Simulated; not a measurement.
# Ba2WO6Pb, PBE: a self-consistent calculation at fixed positions

Program: an electronic-structure code (development build), plane waves with its own PAW datasets. The cell is a known structure type with other elements put in, at an estimated volume. It was generated, and needn't be a real material.

## Input

Lengths are in Å, energies in eV and positions fractional. Keys for the starting density, mixing and convergence are left out.

```yaml
crystal:
  lattice:
    - [0.0, 4.211888, 4.211888]
    - [4.211888, 0.0, 4.211888]
    - [4.211888, 4.211888, 0.0]
  atoms:
    - { symbol: Ba, position: [0.25, 0.25, 0.25] }
    - { symbol: Ba, position: [0.75, 0.75, 0.75] }
    - { symbol: W, position: [0.0, 0.0, 0.0] }
    - { symbol: O, position: [0.7682, 0.2318, 0.2318] }
    - { symbol: O, position: [0.2318, 0.7682, 0.2318] }
    - { symbol: O, position: [0.2318, 0.7682, 0.7682] }
    - { symbol: O, position: [0.7682, 0.2318, 0.7682] }
    - { symbol: O, position: [0.2318, 0.2318, 0.7682] }
    - { symbol: O, position: [0.7682, 0.7682, 0.2318] }
    - { symbol: Pb, position: [0.5, 0.5, 0.5] }
kpoints:
  mp_grid: { grid: [4, 4, 4], shift: [0.0, 0.0, 0.0] }
magnetization:
  spin_polarized: false
scf:
  occupations: { method: methfessel_paxton, width: 0.0587 }
  lower_state_search: "off"
hamiltonian:
  pseudopotentials: { kind: paw }
  xc: pbe
basis:
  ecutwfc: 420
```

## Result

- Free energy: -37601.6721 eV per cell, -3760.1672 eV per atom (its zero depends on the PAW datasets)
- Energy extrapolated to zero smearing: -37601.6717 eV per cell
- Valence electrons: 84
- k-points at the start of the run: 8
- Spin: not polarised

Electrons near each atom are the smooth valence density's integral over a sphere (radii in Å: Ba 1.40, W 1.40, O 0.95, Pb 1.40). The spheres may overlap, only waves up to 11 Å⁻¹ are summed, and the values aren't ionic charges.

| Atom | Electrons |
|---|---|
| Ba 1 | 7.35 |
| Ba 2 | 7.35 |
| W 3 | 13.26 |
| O 4 | 5.73 |
| O 5 | 5.73 |
| O 6 | 5.73 |
| O 7 | 5.73 |
| O 8 | 5.73 |
| O 9 | 5.73 |
| Pb 10 | 12.29 |

Long-wave Fourier components of the smooth valence density, as its integral over the cell times exp(-iG·r), in electrons:

| h k l | d, Å | Re | Im |
|---|---|---|---|
| 0 0 1 | 4.864 | 3.48 | 0.00 |
| 0 1 0 | 4.864 | 3.48 | 0.00 |
| 1 0 0 | 4.864 | 3.48 | 0.00 |
| 1 1 1 | 4.864 | 3.48 | 0.00 |
| 0 1 1 | 4.212 | 19.2 | 0.00 |
| 1 0 1 | 4.212 | 19.2 | 0.00 |
| 1 1 0 | 4.212 | 19.2 | 0.00 |
| 0 1 -1 | 2.978 | 12.7 | 0.00 |
| 1 0 -1 | 2.978 | 12.7 | 0.00 |
| 1 1 2 | 2.978 | 12.7 | 0.00 |
| 1 2 1 | 2.978 | 12.7 | 0.00 |
| 1 -1 0 | 2.978 | 12.7 | 0.00 |
| 2 1 1 | 2.978 | 12.7 | 0.00 |
| 0 1 2 | 2.540 | -1.33 | 0.00 |

This state isn't known to be the ground state.
